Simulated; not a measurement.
# NOCl, a composed functional: a self-consistent calculation at fixed positions

Program: an electronic-structure code (development build), plane waves with its own PAW datasets. The system is an isolated atom, molecule or cluster in a periodic box.

## Input

Lengths are in Å, energies in eV and positions fractional. Keys for the starting density, mixing and convergence are left out.

```yaml
crystal:
  lattice:
    - [11.279835, 0.0, 0.0]
    - [0.0, 11.279835, 0.0]
    - [0.0, 0.0, 11.279835]
  atoms:
    - { symbol: "N", position: [0.5, 0.5, 0.5] }
    - { symbol: O, position: [0.5, 0.5, 0.598043378] }
    - { symbol: Cl, position: [0.5, 0.5, 0.361143794] }
kpoints:
  mp_grid: { grid: [1, 1, 1], shift: [0, 0, 0] }
magnetization:
  spin_polarized: false
scf:
  occupations: { method: gaussian, width: 0.0143 }
hamiltonian:
  pseudopotentials: { kind: paw }
  xc: { exchange: pbesol, correlation: pbesol, exx: { coeff: 0.076 } }
basis:
  ecutwfc: 420
```

## Result

- Free energy: -1995.2514 eV per cell, -665.0838 eV per atom (its zero depends on the PAW datasets)
- Valence electrons: 18
- Spin: not polarised

Electrons near each atom are the smooth valence density's integral over a sphere (radii in Å: N 1.02, O 0.95, Cl 1.28). The spheres may overlap, only waves up to 11 Å⁻¹ are summed, and the values aren't ionic charges.

| Atom | Electrons |
|---|---|
| N 1 | 6.27 |
| O 2 | 6.23 |
| Cl 3 | 6.60 |

Long-wave Fourier components of the smooth valence density, as its integral over the cell times exp(-iG·r), in electrons:

| h k l | d, Å | Re | Im |
|---|---|---|---|
| 0 0 1 | 11.280 | -13.9 | -1.55 |
| 0 1 0 | 11.280 | -17.3 | 0.00 |
| 1 0 0 | 11.280 | -17.3 | 0.00 |
| 0 1 1 | 7.976 | 13.4 | 1.38 |
| 0 1 -1 | 7.976 | 13.4 | -1.38 |
| 1 0 1 | 7.976 | 13.4 | 1.38 |
| 1 0 -1 | 7.976 | 13.4 | -1.38 |
| 1 1 0 | 7.976 | 16.7 | 0.00 |
| 1 -1 0 | 7.976 | 16.7 | 0.00 |
| 1 1 1 | 6.512 | -12.9 | -1.22 |
| 1 1 -1 | 6.512 | -12.9 | 1.22 |
| 1 -1 1 | 6.512 | -12.9 | -1.22 |
| 1 -1 -1 | 6.512 | -12.9 | 1.22 |
| 0 0 2 | 5.640 | 5.08 | 0.39 |

This state isn't known to be the ground state.
